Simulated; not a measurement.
# Pb2Ag2Br2O2, a composed functional: a self-consistent calculation at fixed positions

Program: an electronic-structure code (development build), plane waves with its own PAW datasets. The cell is strained, with displaced atoms. It was generated, and needn't be a real material.

## Input

Lengths are in Å, energies in eV and positions fractional. Keys for the starting density, mixing and convergence are left out.

```yaml
crystal:
  lattice:
    - [3.985426, 0.009181, 0.000771]
    - [0.009181, 3.972074, -0.005079]
    - [0.002145, -0.014123, 11.039769]
  atoms:
    - { symbol: Pb, position: [0.271883, 0.233701, 0.886682] }
    - { symbol: Pb, position: [0.70895, 0.68371, 0.122898] }
    - { symbol: Ag, position: [0.200391, 0.235891, 0.352982] }
    - { symbol: Ag, position: [0.756559, 0.719979, 0.657538] }
    - { symbol: Br, position: [0.252401, 0.236274, 0.591095] }
    - { symbol: Br, position: [0.790916, 0.771514, 0.402709] }
    - { symbol: O, position: [0.726903, 0.293135, 0.004006] }
    - { symbol: O, position: [0.2833, 0.736016, 0.996592] }
kpoints:
  mp_grid: { grid: [5, 5, 2], shift: [0.0, 0.5, 0.5] }
magnetization:
  spin_polarized: false
scf:
  occupations: { method: fermi_dirac }
  lower_state_search: "off"
hamiltonian:
  pseudopotentials: { kind: paw }
  xc: { exchange: b88, correlation: pbe }
basis:
  ecutwfc: 420
```

## Result

- Free energy: -45842.9313 eV per cell, -5730.3664 eV per atom (its zero depends on the PAW datasets)
- Energy extrapolated to zero smearing: -45842.9300 eV per cell
- Valence electrons: 92
- k-points at the start of the run: 25
- Spin: not polarised

Electrons near each atom are the smooth valence density's integral over a sphere (radii in Å: Pb 1.40, Ag 1.40, Br 1.40, O 0.95). The spheres may overlap, only waves up to 11 Å⁻¹ are summed, and the values aren't ionic charges.

| Atom | Electrons |
|---|---|
| Pb 1 | 11.96 |
| Pb 2 | 12.10 |
| Ag 3 | 17.97 |
| Ag 4 | 17.85 |
| Br 5 | 6.12 |
| Br 6 | 6.17 |
| O 7 | 5.66 |
| O 8 | 5.61 |

Long-wave Fourier components of the smooth valence density, as its integral over the cell times exp(-iG·r), in electrons:

| h k l | d, Å | Re | Im |
|---|---|---|---|
| 0 0 1 | 11.040 | -0.72 | -0.12 |
| 0 0 2 | 5.520 | 6.13 | 0.74 |
| 1 0 0 | 3.985 | 0.73 | 0.42 |
| 0 1 0 | 3.972 | -5.16 | -0.77 |
| 1 0 1 | 3.749 | -14.4 | -2.76 |
| 1 0 -1 | 3.748 | -1.84 | 2.97 |
| 0 1 -1 | 3.740 | 3.63 | 0.54 |
| 0 1 1 | 3.734 | -11.0 | 0.02 |
| 0 0 3 | 3.680 | 28.2 | -1.68 |
| 1 0 2 | 3.232 | 31.6 | 2.20 |
| 1 0 -2 | 3.231 | -37.5 | -8.19 |
| 0 1 -2 | 3.228 | -34.3 | -10.3 |
| 0 1 2 | 3.220 | 32.8 | 4.98 |
| 1 1 0 | 2.820 | -31.8 | -10.9 |

This state isn't known to be the ground state.
